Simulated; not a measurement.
# INBi2Pb2Te2S3, PBE: a self-consistent calculation at fixed positions

Program: an electronic-structure code (development build), plane waves with its own PAW datasets. The cell is a stack of two films. It was generated, and needn't be a real material.

## Input

Lengths are in Å, energies in eV and positions fractional. Keys for the starting density, mixing and convergence are left out.

```yaml
crystal:
  lattice:
    - [4.055599, 0.017014, -0.011502]
    - [2.013064, -3.51248, 0.006349]
    - [-0.061628, -0.07486, 21.733081]
  atoms:
    - { symbol: I, position: [0.990876, 0.06755, 0.099587] }
    - { symbol: "N", position: [0.305534, 0.389812, 0.025148] }
    - { symbol: Bi, position: [0.321817, 0.942606, 0.328522] }
    - { symbol: Bi, position: [0.321475, 0.92754, 0.823566] }
    - { symbol: Pb, position: [0.616865, 0.314293, 0.661785] }
    - { symbol: Pb, position: [0.002243, 0.54915, 0.48683] }
    - { symbol: Te, position: [0.67857, 0.264219, 0.912398] }
    - { symbol: Te, position: [0.016505, 0.550694, 0.221632] }
    - { symbol: S, position: [0.654889, 0.311035, 0.412837] }
    - { symbol: S, position: [0.024148, 0.637695, 0.744676] }
    - { symbol: S, position: [0.334803, 0.911516, 0.571688] }
kpoints:
  mp_grid: { grid: [5, 5, 1], shift: [0.5, 0.0, 0.5] }
magnetization:
  spin_polarized: false
scf:
  occupations: { method: fermi_dirac }
  lower_state_search: "off"
hamiltonian:
  pseudopotentials: { kind: paw }
  xc: pbe
basis:
  ecutwfc: 420
```

## Result

- Free energy: -73165.6218 eV per cell, -6651.4202 eV per atom (its zero depends on the PAW datasets)
- Energy extrapolated to zero smearing: -73165.4957 eV per cell
- Valence electrons: 130
- k-points at the start of the run: 13
- Spin: not polarised

Electrons near each atom are the smooth valence density's integral over a sphere (radii in Å: I 1.40, N 1.02, Bi 1.40, Pb 1.40, Te 1.40, S 1.32). The spheres may overlap, only waves up to 11 Å⁻¹ are summed, and the values aren't ionic charges.

| Atom | Electrons |
|---|---|
| I 1 | 14.83 |
| N 2 | 4.16 |
| Bi 3 | 12.62 |
| Bi 4 | 12.74 |
| Pb 5 | 11.86 |
| Pb 6 | 11.93 |
| Te 7 | 14.00 |
| Te 8 | 13.94 |
| S 9 | 5.30 |
| S 10 | 5.30 |
| S 11 | 5.22 |

Long-wave Fourier components of the smooth valence density, as its integral over the cell times exp(-iG·r), in electrons:

| h k l | d, Å | Re | Im |
|---|---|---|---|
| 0 0 1 | 21.732 | 2.85 | -1.72 |
| 0 0 2 | 10.866 | -6.32 | 4.95 |
| 0 0 3 | 7.244 | -8.67 | 1.65 |
| 0 0 4 | 5.433 | -8.73 | -1.76 |
| 0 0 5 | 4.346 | -17.6 | -12.7 |
| 0 0 6 | 3.622 | 1.06 | 0.51 |
| 1 0 0 | 3.527 | 9.98 | -5.71 |
| 0 1 0 | 3.521 | 1.09 | -11.0 |
| 1 1 0 | 3.502 | 10.0 | -4.17 |
| 1 0 -1 | 3.486 | 11.5 | 24.3 |
| 0 1 1 | 3.479 | 18.0 | -10.5 |
| 1 0 1 | 3.477 | -4.09 | -19.1 |
| 0 1 -1 | 3.472 | 4.09 | -12.8 |
| 1 1 -1 | 3.458 | 18.7 | -11.3 |

This state isn't known to be the ground state.
